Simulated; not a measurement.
# Si2Ir2Y, LDA: a self-consistent calculation at fixed positions

Program: an electronic-structure code (development build), plane waves with its own PAW datasets. The cell is a known structure type with other elements put in, at an estimated volume. It was generated, and needn't be a real material.

## Input

Lengths are in Å, energies in eV and positions fractional. Keys for the starting density, mixing and convergence are left out.

```yaml
crystal:
  lattice:
    - [0.0, 4.07914007, 0.0]
    - [4.07914007, 0.0, 0.0]
    - [2.03957004, 2.03957004, -4.91990302]
  atoms:
    - { symbol: Si, position: [0.37, 0.37, 0.26] }
    - { symbol: Si, position: [0.63, 0.63, 0.74] }
    - { symbol: Ir, position: [0.75, 0.25, 0.5], spin: 1, spin_axis: [0.0898, -0.94322, -0.31979] }
    - { symbol: Ir, position: [0.25, 0.75, 0.5], spin: 1, spin_axis: [0.95895, -0.00245, 0.28356] }
    - { symbol: "Y", position: [0.0, 0.0, 0.0] }
kpoints:
  mp_grid: { grid: [5, 5, 4], shift: [0.0, 0.0, 0.5] }
magnetization:
  noncollinear: true
  spin_orbit: false
scf:
  occupations: { method: fermi_dirac }
hamiltonian:
  pseudopotentials: { kind: paw }
  xc: lda
basis:
  ecutwfc: 420
```

## Result

- Free energy: -28295.1811 eV per cell, -5659.0362 eV per atom (its zero depends on the PAW datasets)
- Energy extrapolated to zero smearing: -28295.1518 eV per cell
- Valence electrons: 53
- k-points at the start of the run: 30
- Spin: spinor wavefunctions, with every site's spin moment under 0.01 μB

Electrons near each atom are the smooth valence density's integral over a sphere (radii in Å: Si 1.40, Ir 1.40, Y 1.40). The spheres may overlap, only waves up to 11 Å⁻¹ are summed, and the values aren't ionic charges.

| Atom | Electrons |
|---|---|
| Si 1 | 4.16 |
| Si 2 | 4.16 |
| Ir 3 | 16.39 |
| Ir 4 | 16.39 |
| Y 5 | 8.89 |

Long-wave Fourier components of the smooth valence density, as its integral over the cell times exp(-iG·r), in electrons:

| h k l | d, Å | Re | Im |
|---|---|---|---|
| 0 0 1 | 4.920 | -19.9 | 0.00 |
| 0 1 0 | 3.768 | 4.14 | 0.00 |
| 1 0 0 | 3.768 | 4.14 | 0.00 |
| 0 1 1 | 3.768 | 4.14 | 0.00 |
| 1 0 1 | 3.768 | 4.14 | 0.00 |
| 1 1 1 | 2.884 | -12.3 | 0.00 |
| 1 -1 0 | 2.884 | -12.3 | 0.00 |
| 0 1 -1 | 2.556 | 5.22 | 0.00 |
| 1 0 -1 | 2.556 | 5.22 | 0.00 |
| 0 1 2 | 2.556 | 5.22 | 0.00 |
| 1 0 2 | 2.556 | 5.22 | 0.00 |
| 1 1 0 | 2.488 | 20.0 | 0.00 |
| 1 1 2 | 2.488 | 20.0 | 0.00 |
| 1 -1 1 | 2.488 | 20.0 | 0.00 |

This state isn't known to be the ground state.
